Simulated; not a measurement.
# AuEu3O6, r2SCAN: a self-consistent calculation at fixed positions

Program: an electronic-structure code (development build), plane waves with its own PAW datasets. The cell is strained, with displaced atoms. It was generated, and needn't be a real material.

## Input

Lengths are in Å, energies in eV and positions fractional. Keys for the starting density, mixing and convergence are left out.

```yaml
crystal:
  lattice:
    - [3.562033, -0.000439, -0.022835]
    - [-0.086367, 5.749758, 0.069103]
    - [-1.566936, -0.047346, 6.818921]
  atoms:
    - { symbol: Au, position: [0.011225, 0.995629, 0.997279] }
    - { symbol: Eu, position: [0.381102, 0.47231, 0.21379] }
    - { symbol: Eu, position: [0.583719, 0.530757, 0.791665] }
    - { symbol: O, position: [0.15667, 0.315045, 0.878014] }
    - { symbol: O, position: [0.876311, 0.708284, 0.089957] }
    - { symbol: O, position: [0.539496, 0.722684, 0.471666] }
    - { symbol: O, position: [0.492742, 0.239745, 0.51699] }
    - { symbol: O, position: [0.106667, 0.798426, 0.794475] }
    - { symbol: O, position: [0.864776, 0.213999, 0.206857] }
    - { symbol: Eu, position: [0.949105, 0.993253, 0.497657] }
kpoints:
  mp_grid: { grid: [5, 3, 3], shift: [0.5, 0.0, 0.5] }
magnetization:
  spin_polarized: false
scf:
  occupations: { method: fermi_dirac }
hamiltonian:
  pseudopotentials: { kind: paw }
  xc: r2scan
basis:
  ecutwfc: 500
```

## Result

- Free energy: -42904.4339 eV per cell, -4290.4434 eV per atom (its zero depends on the PAW datasets)
- Energy extrapolated to zero smearing: -42904.4029 eV per cell
- Valence electrons: 106
- k-points at the start of the run: 23
- Spin: not polarised

Electrons near each atom are the smooth valence density's integral over a sphere (radii in Å: Au 1.40, Eu 1.40, O 0.95). The spheres may overlap, only waves up to 11 Å⁻¹ are summed, and the values aren't ionic charges.

| Atom | Electrons |
|---|---|
| Au 1 | 18.36 |
| Eu 2 | 14.82 |
| Eu 3 | 14.86 |
| O 4 | 5.74 |
| O 5 | 5.82 |
| O 6 | 5.73 |
| O 7 | 5.70 |
| O 8 | 5.79 |
| O 9 | 5.72 |
| Eu 10 | 14.90 |

Long-wave Fourier components of the smooth valence density, as its integral over the cell times exp(-iG·r), in electrons:

| h k l | d, Å | Re | Im |
|---|---|---|---|
| 0 0 1 | 6.809 | 9.99 | 0.45 |
| 0 1 0 | 5.750 | 1.43 | 1.31 |
| 0 1 1 | 4.404 | -11.7 | 1.01 |
| 0 1 -1 | 4.382 | 1.61 | 0.92 |
| 1 0 0 | 3.466 | 9.22 | 1.54 |
| 1 0 -1 | 3.424 | 15.8 | -5.09 |
| 0 0 2 | 3.404 | 8.09 | 2.59 |
| 1 -1 0 | 2.987 | 39.8 | 2.45 |
| 1 -1 -1 | 2.963 | -5.11 | -5.78 |
| 1 1 0 | 2.951 | 31.5 | 6.00 |
| 0 1 2 | 2.936 | 33.4 | 1.40 |
| 0 1 -2 | 2.923 | 34.6 | 2.91 |
| 1 1 -1 | 2.921 | -7.23 | -2.37 |
| 0 2 0 | 2.875 | 14.5 | 0.56 |

This state isn't known to be the ground state.
